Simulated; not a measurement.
# As8Ti4, r2SCAN: a self-consistent calculation at fixed positions

Program: an electronic-structure code (development build), plane waves with its own PAW datasets. The cell is a known structure type with other elements put in, at an estimated volume. It was generated, and needn't be a real material.

## Input

Lengths are in Å, energies in eV and positions fractional. Keys for the starting density, mixing and convergence are left out.

```yaml
crystal:
  lattice:
    - [-5.18901, 0.0, 0.0]
    - [2.594505, 0.0, 8.769808]
    - [2.594505, 4.642109, 0.0]
  atoms:
    - { symbol: As, position: [0.04615, 0.0923, 0.25] }
    - { symbol: As, position: [0.20385, 0.4077, 0.25] }
    - { symbol: As, position: [0.95385, 0.9077, 0.75] }
    - { symbol: As, position: [0.79615, 0.5923, 0.75] }
    - { symbol: As, position: [0.4571, 0.25, 0.9142] }
    - { symbol: As, position: [0.7929, 0.25, 0.5858] }
    - { symbol: As, position: [0.5429, 0.75, 0.0858] }
    - { symbol: As, position: [0.2071, 0.75, 0.4142] }
    - { symbol: Ti, position: [0.49898, 0.99796, 0.25] }
    - { symbol: Ti, position: [0.75102, 0.50204, 0.25] }
    - { symbol: Ti, position: [0.50102, 0.00204, 0.75] }
    - { symbol: Ti, position: [0.24898, 0.49796, 0.75] }
kpoints:
  mp_grid: { grid: [4, 2, 4], shift: [0.0, 0.5, 0.5] }
magnetization:
  spin_polarized: false
scf:
  occupations: { method: fermi_dirac, width: 0.0472 }
  lower_state_search: "off"
hamiltonian:
  pseudopotentials: { kind: paw }
  xc: r2scan
basis:
  ecutwfc: 500
```

## Result

- Free energy: -48940.2578 eV per cell, -4078.3548 eV per atom (its zero depends on the PAW datasets)
- Energy extrapolated to zero smearing: -48940.2408 eV per cell
- Valence electrons: 168
- k-points at the start of the run: 10
- Spin: not polarised

Electrons near each atom are the smooth valence density's integral over a sphere (radii in Å: As 1.40, Ti 1.40). The spheres may overlap, only waves up to 11 Å⁻¹ are summed, and the values aren't ionic charges.

| Atom | Electrons |
|---|---|
| As 1 | 14.02 |
| As 2 | 14.02 |
| As 3 | 14.02 |
| As 4 | 14.02 |
| As 5 | 14.05 |
| As 6 | 14.05 |
| As 7 | 14.05 |
| As 8 | 14.05 |
| Ti 9 | 11.07 |
| Ti 10 | 11.07 |
| Ti 11 | 11.07 |
| Ti 12 | 11.07 |

Long-wave Fourier components of the smooth valence density, as its integral over the cell times exp(-iG·r), in electrons:

| h k l | d, Å | Re | Im |
|---|---|---|---|
| 1 0 0 | 4.386 | -5.08 | 0.00 |
| 1 0 -1 | 4.386 | -5.08 | 0.00 |
| 1 -1 0 | 4.386 | -5.08 | 0.00 |
| 1 -1 -1 | 4.386 | 5.08 | 0.00 |
| 0 2 0 | 4.385 | 7.72 | 0.00 |
| 0 1 1 | 4.103 | -1.20 | 0.00 |
| 0 1 -1 | 4.103 | 1.20 | 0.00 |
| 1 1 0 | 3.581 | -4.06 | 0.00 |
| 1 1 -1 | 3.581 | 4.06 | 0.00 |
| 1 -2 0 | 3.581 | -4.07 | 0.00 |
| 1 -2 -1 | 3.581 | -4.07 | 0.00 |
| 1 2 0 | 2.773 | 21.2 | 0.00 |
| 1 2 -1 | 2.773 | 21.2 | 0.00 |
| 1 -3 0 | 2.773 | 21.2 | 0.00 |

This state isn't known to be the ground state.
